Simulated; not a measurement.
# Cl8Pa2, r2SCAN0: a self-consistent calculation at fixed positions

Program: an electronic-structure code (development build), plane waves with its own PAW datasets. The cell matches entry 4031206 of the Crystallography Open Database, at 0.998 times its volume per atom.

## Input

Lengths are in Å, energies in eV and positions fractional. Keys for the starting density, mixing and convergence are left out.

```yaml
crystal:
  lattice:
    - [-4.185414, 4.185414, 3.737744]
    - [4.185414, -4.185414, 3.737744]
    - [4.185414, 4.185414, -3.737744]
  atoms:
    - { symbol: Cl, position: [0.352, 0.795, 0.557] }
    - { symbol: Cl, position: [0.795, 0.738, 0.443] }
    - { symbol: Cl, position: [0.738, 0.795, 0.943] }
    - { symbol: Cl, position: [0.795, 0.352, 0.057] }
    - { symbol: Cl, position: [0.648, 0.205, 0.443] }
    - { symbol: Cl, position: [0.205, 0.648, 0.943] }
    - { symbol: Cl, position: [0.262, 0.205, 0.057] }
    - { symbol: Cl, position: [0.205, 0.262, 0.557] }
    - { symbol: Pa, position: [0.125, 0.875, 0.25] }
    - { symbol: Pa, position: [0.875, 0.125, 0.75] }
kpoints:
  mp_grid: { grid: [2, 2, 2], shift: [0, 0, 0] }
magnetization:
  spin_polarized: false
scf:
  occupations: { method: fermi_dirac }
hamiltonian:
  pseudopotentials: { kind: paw }
  xc: r2scan0
basis:
  ecutwfc: 500
```

## Result

The hybrid ran on the mesh above. Its free energy and density were then corrected to a 3×3×3 mesh, by adding the change that an r2SCAN run showed between the two meshes.

- Free energy: -35993.8393 eV per cell, -3599.3839 eV per atom (its zero depends on the PAW datasets)
- Valence electrons: 82
- k-points at the start of the run: 4
- Spin: not polarised

Electrons near each atom are the smooth valence density's integral over a sphere (radii in Å: Cl 1.28, Pa 1.40). The spheres may overlap, only waves up to 11 Å⁻¹ are summed, and the values aren't ionic charges.

| Atom | Electrons |
|---|---|
| Cl 1 | 6.29 |
| Cl 2 | 6.29 |
| Cl 3 | 6.29 |
| Cl 4 | 6.29 |
| Cl 5 | 6.29 |
| Cl 6 | 6.29 |
| Cl 7 | 6.29 |
| Cl 8 | 6.29 |
| Pa 9 | 9.51 |
| Pa 10 | 9.51 |

Long-wave Fourier components of the smooth valence density, as its integral over the cell times exp(-iG·r), in electrons:

| h k l | d, Å | Re | Im |
|---|---|---|---|
| 0 1 0 | 5.576 | 11.5 | 0.00 |
| 0 1 -1 | 5.576 | -11.5 | 0.00 |
| 1 0 0 | 5.576 | 11.5 | 0.00 |
| 1 0 -1 | 5.576 | 11.5 | 0.00 |
| 1 -1 1 | 4.185 | -18.9 | 0.00 |
| 1 -1 -1 | 4.185 | 18.9 | 0.00 |
| 0 1 1 | 3.347 | -1.07 | 0.00 |
| 0 1 -2 | 3.347 | 1.07 | 0.00 |
| 1 0 1 | 3.347 | 1.07 | 0.00 |
| 1 0 -2 | 3.347 | 1.07 | 0.00 |
| 1 -2 0 | 3.347 | 1.07 | 0.00 |
| 1 -2 1 | 3.347 | 1.07 | 0.00 |
| 2 -1 0 | 3.347 | 1.07 | 0.00 |
| 2 -1 -1 | 3.347 | -1.07 | 0.00 |

This state isn't known to be the ground state.
